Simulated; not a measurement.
# Sn4O4, PBE: a self-consistent calculation at fixed positions

Program: an electronic-structure code (development build), plane waves with its own PAW datasets. The cell is strained, with displaced atoms. It was generated, and needn't be a real material.

## Input

Lengths are in Å, energies in eV and positions fractional. Keys for the starting density, mixing and convergence are left out.

```yaml
crystal:
  lattice:
    - [2.50734, 2.900501, 0.062215]
    - [2.527779, -2.918368, -0.143302]
    - [0.180337, -0.399538, -10.795275]
  atoms:
    - { symbol: Sn, position: [0.950899, 0.995516, 0.994768] }
    - { symbol: Sn, position: [0.987676, 0.9932, 0.509483] }
    - { symbol: Sn, position: [0.472825, 0.56795, 0.751109] }
    - { symbol: Sn, position: [0.544397, 0.449634, 0.241094] }
    - { symbol: O, position: [0.358951, 0.931714, 0.633608] }
    - { symbol: O, position: [0.547047, 0.046609, 0.124966] }
    - { symbol: O, position: [0.061118, 0.598539, 0.613294] }
    - { symbol: O, position: [0.929132, 0.458814, 0.12783] }
kpoints:
  mp_grid: { grid: [5, 5, 2], shift: [0.5, 0.5, 0.0] }
magnetization:
  spin_polarized: false
scf:
  occupations: { method: methfessel_paxton, width: 0.0338 }
  lower_state_search: "off"
hamiltonian:
  pseudopotentials: { kind: paw }
  xc: pbe
basis:
  ecutwfc: 420
```

## Result

- Free energy: -26358.0593 eV per cell, -3294.7574 eV per atom (its zero depends on the PAW datasets)
- Energy extrapolated to zero smearing: -26358.0593 eV per cell
- Valence electrons: 80
- k-points at the start of the run: 26
- Spin: not polarised

Electrons near each atom are the smooth valence density's integral over a sphere (radii in Å: Sn 1.40, O 0.95). The spheres may overlap, only waves up to 11 Å⁻¹ are summed, and the values aren't ionic charges.

| Atom | Electrons |
|---|---|
| Sn 1 | 12.03 |
| Sn 2 | 12.64 |
| Sn 3 | 12.39 |
| Sn 4 | 12.37 |
| O 5 | 5.82 |
| O 6 | 5.64 |
| O 7 | 5.78 |
| O 8 | 5.67 |

Long-wave Fourier components of the smooth valence density, as its integral over the cell times exp(-iG·r), in electrons:

| h k l | d, Å | Re | Im |
|---|---|---|---|
| 0 0 1 | 10.770 | 0.75 | 1.01 |
| 0 0 2 | 5.385 | -0.05 | -23.5 |
| 0 1 0 | 3.813 | 1.70 | 3.73 |
| 1 0 0 | 3.793 | 1.19 | 2.62 |
| 0 1 1 | 3.679 | -12.5 | -3.49 |
| 1 0 -1 | 3.604 | -13.0 | 7.09 |
| 0 0 3 | 3.590 | -2.30 | 2.56 |
| 1 0 1 | 3.553 | 7.81 | 9.82 |
| 0 1 -1 | 3.516 | 11.3 | -7.42 |
| 0 1 2 | 3.223 | 33.9 | -0.17 |
| 1 0 -2 | 3.135 | 35.2 | 3.18 |
| 1 0 2 | 3.069 | 31.2 | 1.64 |
| 0 1 -2 | 3.012 | 28.9 | -0.02 |
| 1 -1 0 | 2.904 | 11.7 | -1.28 |

This state isn't known to be the ground state.
